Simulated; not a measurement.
# GaNb4S8, PBE: a self-consistent calculation at fixed positions

Program: an electronic-structure code (development build), plane waves with its own PAW datasets. The cell is strained, with displaced atoms. It was generated, and needn't be a real material.

## Input

Lengths are in Å, energies in eV and positions fractional. Keys for the starting density, mixing and convergence are left out.

```yaml
crystal:
  lattice:
    - [0.067809, 5.128396, 5.083491]
    - [5.048843, 0.124025, 5.027274]
    - [5.150756, 5.174092, 0.022113]
  atoms:
    - { symbol: Ga, position: [0.954817, 0.991457, 0.011841] }
    - { symbol: Nb, position: [0.628463, 0.584118, 0.62194], spin: 1.0 }
    - { symbol: Nb, position: [0.179789, 0.682216, 0.572312], spin: 1.0 }
    - { symbol: Nb, position: [0.583936, 0.61832, 0.222991], spin: 1.0 }
    - { symbol: Nb, position: [0.618463, 0.171056, 0.554197], spin: 1.0 }
    - { symbol: S, position: [0.298163, 0.349766, 0.40816] }
    - { symbol: S, position: [0.909337, 0.380275, 0.352474] }
    - { symbol: S, position: [0.37835, 0.340186, 0.937915] }
    - { symbol: S, position: [0.349903, 0.943275, 0.311562] }
    - { symbol: S, position: [0.857531, 0.836303, 0.898497] }
    - { symbol: S, position: [0.370695, 0.83403, 0.893612] }
    - { symbol: S, position: [0.921317, 0.827968, 0.421119] }
    - { symbol: S, position: [0.886736, 0.351603, 0.908256] }
kpoints:
  mp_grid: { grid: [3, 3, 3], shift: [0.0, 0.0, 0.0] }
magnetization:
  spin_polarized: true
scf:
  occupations: { method: cold, width: 0.0622 }
hamiltonian:
  pseudopotentials: { kind: paw }
  xc: pbe
basis:
  ecutwfc: 420
```

## Result

- Free energy: -29215.5013 eV per cell, -2247.3463 eV per atom (its zero depends on the PAW datasets)
- Energy extrapolated to zero smearing: -29215.5009 eV per cell
- Valence electrons: 113
- k-points at the start of the run: 14
- Spin: collinear
- Total spin moment of the cell: about 0.5 μB

Electrons near each atom are the smooth valence density's integral over a sphere (radii in Å: Ga 1.40, Nb 1.40, S 1.32). The spheres may overlap, only waves up to 11 Å⁻¹ are summed, and the values aren't ionic charges. The spin moments are the program's own, from other spheres that don't overlap.

| Atom | Electrons | Spin moment, μB |
|---|---|---|
| Ga 1 | 12.35 | 0.00 |
| Nb 2 | 11.16 | 0.10 |
| Nb 3 | 11.67 | 0.02 |
| Nb 4 | 11.59 | 0.00 |
| Nb 5 | 11.13 | 0.14 |
| S 6 | 5.21 | 0.00 |
| S 7 | 5.46 | 0.01 |
| S 8 | 5.15 | 0.00 |
| S 9 | 5.63 | 0.00 |
| S 10 | 5.48 | 0.00 |
| S 11 | 5.28 | 0.00 |
| S 12 | 5.65 | 0.00 |
| S 13 | 5.38 | 0.00 |

Long-wave Fourier components of the smooth valence density, as the integral over the cell of the density times exp(-iG·r), in electrons:

| h k l | d, Å | Re | Im |
|---|---|---|---|
| 1 1 1 | 5.931 | -8.67 | -4.97 |
| 0 0 1 | 5.897 | -10.8 | 1.31 |
| 1 0 0 | 5.828 | -5.00 | 10.1 |
| 0 1 0 | 5.742 | -5.13 | 12.4 |
| 1 0 1 | 5.087 | 12.1 | 3.04 |
| 0 1 1 | 5.064 | 15.1 | -1.50 |
| 1 1 0 | 5.044 | 19.0 | 0.78 |
| 1 1 2 | 3.650 | 12.3 | 14.6 |
| 2 1 1 | 3.610 | 11.2 | 4.21 |
| 1 0 -1 | 3.586 | 12.5 | 0.93 |
| 1 2 1 | 3.561 | 8.69 | -9.15 |
| 0 1 -1 | 3.554 | 13.0 | -1.07 |
| 1 -1 0 | 3.530 | 9.25 | -2.69 |
| 2 1 2 | 3.104 | 12.0 | -13.2 |

This state isn't known to be the ground state.
